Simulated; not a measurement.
# Mn2Br6Cs2, r2SCAN: a self-consistent calculation at fixed positions

Program: an electronic-structure code (development build), plane waves with its own PAW datasets. The cell is a slab in vacuum. It was generated, and needn't be a real material.

## Input

Lengths are in Å, energies in eV and positions fractional. Keys for the starting density, mixing and convergence are left out.

```yaml
crystal:
  lattice:
    - [7.528281, 0.0, 0.0]
    - [0.145951, -6.556692, 0.0]
    - [0.0, 0.0, 17.766748]
  atoms:
    - { symbol: Mn, position: [0.098385, 0.981537, 0.084564], spin: 4.5 }
    - { symbol: Mn, position: [0.103455, 0.540492, 0.08562], spin: -4.5 }
    - { symbol: Br, position: [0.340025, 0.234649, 0.136621] }
    - { symbol: Br, position: [0.096021, 0.759219, 0.194842] }
    - { symbol: Br, position: [0.871614, 0.246476, 0.143819] }
    - { symbol: Br, position: [0.875622, 0.742323, 0.030328] }
    - { symbol: Br, position: [0.576939, 0.251024, 0.331239] }
    - { symbol: Br, position: [0.343924, 0.74216, 0.0248] }
    - { symbol: Cs, position: [0.589657, 0.741393, 0.210172] }
    - { symbol: Cs, position: [0.086825, 0.249195, 0.335019] }
kpoints:
  mp_grid: { grid: [3, 3, 1], shift: [0.0, 0.0, 0.0] }
magnetization:
  spin_polarized: true
scf:
  occupations: { method: fermi_dirac }
hamiltonian:
  pseudopotentials: { kind: paw }
  xc: r2scan
basis:
  ecutwfc: 500
```

## Result

- Free energy: -35950.7328 eV per cell, -3595.0733 eV per atom (its zero depends on the PAW datasets)
- Energy extrapolated to zero smearing: -35950.7328 eV per cell
- Valence electrons: 90
- k-points at the start of the run: 5
- Spin: collinear
- Total spin moment of the cell: about 0.0 μB

Electrons near each atom are the smooth valence density's integral over a sphere (radii in Å: Mn 1.40, Br 1.40, Cs 1.40). The spheres may overlap, only waves up to 11 Å⁻¹ are summed, and the values aren't ionic charges. The spin moments are the program's own, from other spheres that don't overlap.

| Atom | Electrons | Spin moment, μB |
|---|---|---|
| Mn 1 | 14.00 | 4.29 |
| Mn 2 | 14.09 | -4.20 |
| Br 3 | 6.11 | 0.01 |
| Br 4 | 6.26 | 0.00 |
| Br 5 | 6.12 | 0.01 |
| Br 6 | 6.23 | -0.01 |
| Br 7 | 6.07 | 0.00 |
| Br 8 | 6.16 | -0.01 |
| Cs 9 | 6.67 | 0.00 |
| Cs 10 | 6.67 | 0.00 |

Long-wave Fourier components of the smooth valence density, as the integral over the cell of the density times exp(-iG·r), in electrons:

| h k l | d, Å | Re | Im |
|---|---|---|---|
| 0 0 1 | 17.767 | 44.4 | -56.2 |
| 0 0 2 | 8.883 | 4.35 | -37.2 |
| 1 0 0 | 7.526 | 23.3 | -18.2 |
| 1 0 1 | 6.930 | 11.4 | -26.7 |
| 1 0 -1 | 6.930 | 29.0 | -3.71 |
| 0 1 0 | 6.557 | 0.43 | 4.64 |
| 0 1 1 | 6.151 | -3.38 | 17.6 |
| 0 1 -1 | 6.151 | 3.87 | 18.6 |
| 0 0 3 | 5.922 | 1.84 | -29.8 |
| 1 0 2 | 5.742 | -2.77 | -28.8 |
| 1 0 -2 | 5.742 | 25.7 | 11.2 |
| 0 1 2 | 5.275 | 13.3 | 10.1 |
| 0 1 -2 | 5.275 | -13.8 | 11.6 |
| 1 1 0 | 4.999 | 3.12 | 2.51 |

This state isn't known to be the ground state.
